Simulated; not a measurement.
# As2Cl10, r2SCAN: a self-consistent calculation at fixed positions

Program: an electronic-structure code (development build), plane waves with its own PAW datasets. The cell is disordered. It was generated, and needn't be a real material.

## Input

Lengths are in Å, energies in eV and positions fractional. Keys for the starting density, mixing and convergence are left out.

```yaml
crystal:
  lattice:
    - [8.067444, 1.495533, -0.724811]
    - [-0.496395, 6.766043, 1.981544]
    - [1.175606, 0.829348, 6.983083]
  atoms:
    - { symbol: As, position: [0.369732, 0.323354, 0.35049] }
    - { symbol: As, position: [0.42798, 0.868365, 0.301768] }
    - { symbol: Cl, position: [0.042008, 0.700165, 0.001797] }
    - { symbol: Cl, position: [0.732011, 0.553683, 0.455301] }
    - { symbol: Cl, position: [0.334958, 0.484929, 0.824978] }
    - { symbol: Cl, position: [0.102785, 0.623806, 0.449529] }
    - { symbol: Cl, position: [0.068648, 0.068745, 0.181814] }
    - { symbol: Cl, position: [0.463587, 0.923461, 0.736607] }
    - { symbol: Cl, position: [0.929486, 0.388506, 0.829992] }
    - { symbol: Cl, position: [0.861996, 0.918198, 0.597012] }
    - { symbol: Cl, position: [0.737558, 0.002457, 0.986678] }
    - { symbol: Cl, position: [0.654111, 0.562093, 0.035658] }
kpoints:
  mp_grid: { grid: [3, 3, 3], shift: [0.5, 0.5, 0.5] }
magnetization:
  spin_polarized: false
scf:
  occupations: { method: fermi_dirac }
  lower_state_search: "off"
hamiltonian:
  pseudopotentials: { kind: paw }
  xc: r2scan
basis:
  ecutwfc: 500
```

## Result

- Free energy: -20554.8639 eV per cell, -1712.9053 eV per atom (its zero depends on the PAW datasets)
- Energy extrapolated to zero smearing: -20554.5375 eV per cell
- Valence electrons: 100
- k-points at the start of the run: 14
- Spin: not polarised

Electrons near each atom are the smooth valence density's integral over a sphere (radii in Å: As 1.40, Cl 1.28). The spheres may overlap, only waves up to 11 Å⁻¹ are summed, and the values aren't ionic charges.

| Atom | Electrons |
|---|---|
| As 1 | 13.12 |
| As 2 | 13.12 |
| Cl 3 | 5.87 |
| Cl 4 | 5.91 |
| Cl 5 | 5.93 |
| Cl 6 | 5.90 |
| Cl 7 | 5.90 |
| Cl 8 | 5.92 |
| Cl 9 | 5.84 |
| Cl 10 | 5.89 |
| Cl 11 | 5.89 |
| Cl 12 | 5.89 |

Long-wave Fourier components of the smooth valence density, as its integral over the cell times exp(-iG·r), in electrons:

| h k l | d, Å | Re | Im |
|---|---|---|---|
| 1 0 0 | 8.189 | -9.24 | -5.65 |
| 0 0 1 | 6.594 | -2.97 | -13.0 |
| 0 1 0 | 6.546 | -2.81 | 10.8 |
| 0 1 1 | 5.851 | 0.60 | -4.88 |
| 1 0 1 | 5.326 | -4.91 | 19.0 |
| 1 1 0 | 5.237 | -8.89 | 3.08 |
| 1 1 1 | 5.020 | 0.38 | -2.63 |
| 1 -1 0 | 4.998 | 1.69 | 2.21 |
| 1 0 -1 | 4.965 | 19.9 | -2.83 |
| 1 -1 -1 | 4.537 | 6.34 | 11.8 |
| 2 0 0 | 4.095 | 7.92 | 18.3 |
| 0 1 -1 | 3.970 | 1.73 | 4.47 |
| 2 0 1 | 3.596 | 2.02 | -16.3 |
| 1 -1 1 | 3.592 | -8.72 | -2.00 |

This state isn't known to be the ground state.
